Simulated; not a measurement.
# Zn2Zr4O8, PBE: a self-consistent calculation at fixed positions

Program: an electronic-structure code (development build), plane waves with its own PAW datasets. The cell is a known structure type with other elements put in, at an estimated volume. It was generated, and needn't be a real material.

## Input

Lengths are in Å, energies in eV and positions fractional. Keys for the starting density, mixing and convergence are left out.

```yaml
crystal:
  lattice:
    - [0.0, 5.87834, 0.0]
    - [5.87834, 0.0, 0.0]
    - [2.93917, 2.93917, -4.744176]
  atoms:
    - { symbol: Zn, position: [0.0, 0.0, 0.0] }
    - { symbol: Zn, position: [0.75, 0.25, 0.5] }
    - { symbol: Zr, position: [0.875, 0.625, 0.75] }
    - { symbol: Zr, position: [0.375, 0.625, 0.25] }
    - { symbol: Zr, position: [0.375, 0.625, 0.75] }
    - { symbol: Zr, position: [0.375, 0.125, 0.25] }
    - { symbol: O, position: [0.613, 0.386, 0.228] }
    - { symbol: O, position: [0.136, 0.409, 0.728] }
    - { symbol: O, position: [0.159, 0.386, 0.228] }
    - { symbol: O, position: [0.136, 0.863, 0.728] }
    - { symbol: O, position: [0.137, 0.864, 0.272] }
    - { symbol: O, position: [0.614, 0.387, 0.772] }
    - { symbol: O, position: [0.591, 0.864, 0.272] }
    - { symbol: O, position: [0.614, 0.841, 0.772] }
kpoints:
  mp_grid: { grid: [4, 4, 4], shift: [0.0, 0.0, 0.0] }
magnetization:
  spin_polarized: false
scf:
  occupations: { method: tetrahedron }
  lower_state_search: "off"
hamiltonian:
  pseudopotentials: { kind: paw }
  xc: pbe
basis:
  ecutwfc: 420
```

## Result

- Free energy: -27922.4557 eV per cell, -1994.4611 eV per atom (its zero depends on the PAW datasets)
- Valence electrons: 120
- k-points at the start of the run: 13
- Spin: not polarised

Electrons near each atom are the smooth valence density's integral over a sphere (radii in Å: Zn 1.40, Zr 1.40, O 0.95). The spheres may overlap, only waves up to 11 Å⁻¹ are summed, and the values aren't ionic charges.

| Atom | Electrons |
|---|---|
| Zn 1 | 11.43 |
| Zn 2 | 11.43 |
| Zr 3 | 11.02 |
| Zr 4 | 11.02 |
| Zr 5 | 11.02 |
| Zr 6 | 11.02 |
| O 7 | 5.85 |
| O 8 | 5.85 |
| O 9 | 5.85 |
| O 10 | 5.85 |
| O 11 | 5.85 |
| O 12 | 5.85 |
| O 13 | 5.85 |
| O 14 | 5.85 |

Long-wave Fourier components of the smooth valence density, as its integral over the cell times exp(-iG·r), in electrons:

| h k l | d, Å | Re | Im |
|---|---|---|---|
| 0 1 0 | 4.997 | -5.69 | 5.69 |
| 0 1 1 | 4.997 | -5.69 | -5.69 |
| 1 0 0 | 4.997 | -5.69 | -5.69 |
| 1 0 1 | 4.997 | -5.69 | 5.69 |
| 1 1 0 | 3.126 | 17.9 | 0.00 |
| 1 1 2 | 3.126 | 17.9 | 0.00 |
| 1 -1 1 | 3.126 | 17.9 | 0.00 |
| 1 -1 -1 | 3.126 | 17.9 | 0.00 |
| 0 2 1 | 2.939 | 17.4 | 0.00 |
| 2 0 1 | 2.939 | 17.4 | 0.00 |
| 0 1 2 | 2.785 | 15.0 | -15.0 |
| 0 1 -1 | 2.785 | 15.0 | 15.0 |
| 1 0 2 | 2.785 | 15.0 | 15.0 |
| 1 0 -1 | 2.785 | 15.0 | -15.0 |

This state isn't known to be the ground state.
